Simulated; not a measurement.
# Ta6Au2, PBE: a self-consistent calculation at fixed positions

Program: an electronic-structure code (development build), plane waves with its own PAW datasets. The cell matches entry 1510309 of the Crystallography Open Database, at 0.999 times its volume per atom.

## Input

Lengths are in Å, energies in eV and positions fractional. Keys for the starting density, mixing and convergence are left out.

```yaml
crystal:
  lattice:
    - [5.218593, 0.0, 0.0]
    - [0.0, 5.218593, 0.0]
    - [0.0, 0.0, 5.218593]
  atoms:
    - { symbol: Ta, position: [0.25, 0.0, 0.5] }
    - { symbol: Ta, position: [0.5, 0.75, 0.0] }
    - { symbol: Ta, position: [0.75, 0.0, 0.5] }
    - { symbol: Ta, position: [0.5, 0.25, 0.0] }
    - { symbol: Ta, position: [0.0, 0.5, 0.75] }
    - { symbol: Ta, position: [0.0, 0.5, 0.25] }
    - { symbol: Au, position: [0.0, 0.0, 0.0] }
    - { symbol: Au, position: [0.5, 0.5, 0.5] }
kpoints:
  mp_grid: { grid: [4, 4, 4], shift: [0.0, 0.0, 0.0] }
magnetization:
  spin_polarized: false
scf:
  occupations: { method: fermi_dirac }
  lower_state_search: "off"
hamiltonian:
  pseudopotentials: { kind: paw }
  xc: pbe
basis:
  ecutwfc: 420
```

## Result

- Free energy: -85892.7904 eV per cell, -10736.5988 eV per atom (its zero depends on the PAW datasets)
- Energy extrapolated to zero smearing: -85892.6325 eV per cell
- Valence electrons: 116
- k-points at the start of the run: 10
- Spin: not polarised

Electrons near each atom are the smooth valence density's integral over a sphere (radii in Å: Ta 1.40, Au 1.40). The spheres may overlap, only waves up to 11 Å⁻¹ are summed, and the values aren't ionic charges.

| Atom | Electrons |
|---|---|
| Ta 1 | 11.31 |
| Ta 2 | 11.31 |
| Ta 3 | 11.31 |
| Ta 4 | 11.31 |
| Ta 5 | 11.31 |
| Ta 6 | 11.31 |
| Au 7 | 18.13 |
| Au 8 | 18.13 |

Long-wave Fourier components of the smooth valence density, as its integral over the cell times exp(-iG·r), in electrons:

| h k l | d, Å | Re | Im |
|---|---|---|---|
| 0 1 1 | 3.690 | 11.0 | 0.00 |
| 0 1 -1 | 3.690 | 11.0 | 0.00 |
| 1 0 1 | 3.690 | 11.0 | 0.00 |
| 1 0 -1 | 3.690 | 11.0 | 0.00 |
| 1 1 0 | 3.690 | 11.0 | 0.00 |
| 1 -1 0 | 3.690 | 11.0 | 0.00 |
| 0 0 2 | 2.609 | 31.4 | 0.00 |
| 0 2 0 | 2.609 | 31.4 | 0.00 |
| 2 0 0 | 2.609 | 31.4 | 0.00 |
| 0 1 2 | 2.334 | 18.1 | 0.00 |
| 0 1 -2 | 2.334 | 18.1 | 0.00 |
| 0 2 1 | 2.334 | -18.1 | 0.00 |
| 0 2 -1 | 2.334 | -18.1 | 0.00 |
| 1 0 2 | 2.334 | -18.1 | 0.00 |

This state isn't known to be the ground state.
